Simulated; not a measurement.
# Ru2O6K2, PBEsol +U: a self-consistent calculation at fixed positions

Program: an electronic-structure code (development build), plane waves with its own PAW datasets. The cell is a known structure type with other elements put in, at an estimated volume. It was generated, and needn't be a real material.

## Input

Lengths are in Å, energies in eV and positions fractional. Keys for the starting density, mixing and convergence are left out.

```yaml
crystal:
  lattice:
    - [3.84661377, 0.0, 0.0]
    - [0.0, 3.84661377, 0.0]
    - [0.0, 0.0, 7.69322755]
  atoms:
    - { symbol: Ru, position: [0.0, 0.0, 0.0], spin: 3.0 }
    - { symbol: Ru, position: [0.0, 0.0, 0.5], spin: 3.0 }
    - { symbol: O, position: [0.5, 0.0, 0.0] }
    - { symbol: O, position: [0.5, 0.0, 0.5] }
    - { symbol: O, position: [0.0, 0.5, 0.0] }
    - { symbol: O, position: [0.0, 0.5, 0.5] }
    - { symbol: O, position: [0.0, 0.0, 0.25] }
    - { symbol: O, position: [0.0, 0.0, 0.75] }
    - { symbol: K, position: [0.5, 0.5, 0.25] }
    - { symbol: K, position: [0.5, 0.5, 0.75] }
kpoints:
  mp_grid: { grid: [5, 5, 3], shift: [0.5, 0.5, 0.0] }
magnetization:
  spin_polarized: true
scf:
  occupations: { method: gaussian, width: 0.0113 }
hamiltonian:
  pseudopotentials: { kind: paw }
  xc: pbesol
  hubbard:
    projectors: all-electron-ortho-atomic
    sites: [{ species: Ru, l: d, u_eff: 2.03 }]
basis:
  ecutwfc: 420
```

## Result

- Free energy: -18022.9732 eV per cell, -1802.2973 eV per atom (its zero depends on the PAW datasets)
- Energy extrapolated to zero smearing: -18022.9731 eV per cell
- Valence electrons: 86
- k-points at the start of the run: 12
- Spin: collinear
- Total spin moment of the cell: about 3.8 μB

Electrons near each atom are the smooth valence density's integral over a sphere (radii in Å: Ru 1.40, O 0.95, K 1.40). The spheres may overlap, only waves up to 11 Å⁻¹ are summed, and the values aren't ionic charges. The spin moments are the program's own, from other spheres that don't overlap.

| Atom | Electrons | Spin moment, μB |
|---|---|---|
| Ru 1 | 16.11 | 0.84 |
| Ru 2 | 16.11 | 0.84 |
| O 3 | 5.70 | 0.23 |
| O 4 | 5.70 | 0.23 |
| O 5 | 5.70 | 0.23 |
| O 6 | 5.70 | 0.23 |
| O 7 | 5.71 | 0.19 |
| O 8 | 5.71 | 0.19 |
| K 9 | 7.98 | 0.01 |
| K 10 | 7.98 | 0.01 |

Long-wave Fourier components of the smooth valence density, as its integral over the cell times exp(-iG·r), in electrons:

| h k l | d, Å | Re | Im |
|---|---|---|---|
| 0 0 2 | 3.847 | 20.3 | 0.00 |
| 0 1 0 | 3.847 | 20.3 | 0.00 |
| 1 0 0 | 3.847 | 20.3 | 0.00 |
| 0 1 2 | 2.720 | 17.9 | 0.00 |
| 0 1 -2 | 2.720 | 17.9 | 0.00 |
| 1 0 2 | 2.720 | 17.9 | 0.00 |
| 1 0 -2 | 2.720 | 17.9 | 0.00 |
| 1 1 0 | 2.720 | 17.9 | 0.00 |
| 1 -1 0 | 2.720 | 17.9 | 0.00 |
| 1 1 2 | 2.221 | -14.0 | 0.00 |
| 1 1 -2 | 2.221 | -14.0 | 0.00 |
| 1 -1 2 | 2.221 | -14.0 | 0.00 |
| 1 -1 -2 | 2.221 | -14.0 | 0.00 |
| 0 0 4 | 1.923 | 33.0 | 0.00 |

This state isn't known to be the ground state.
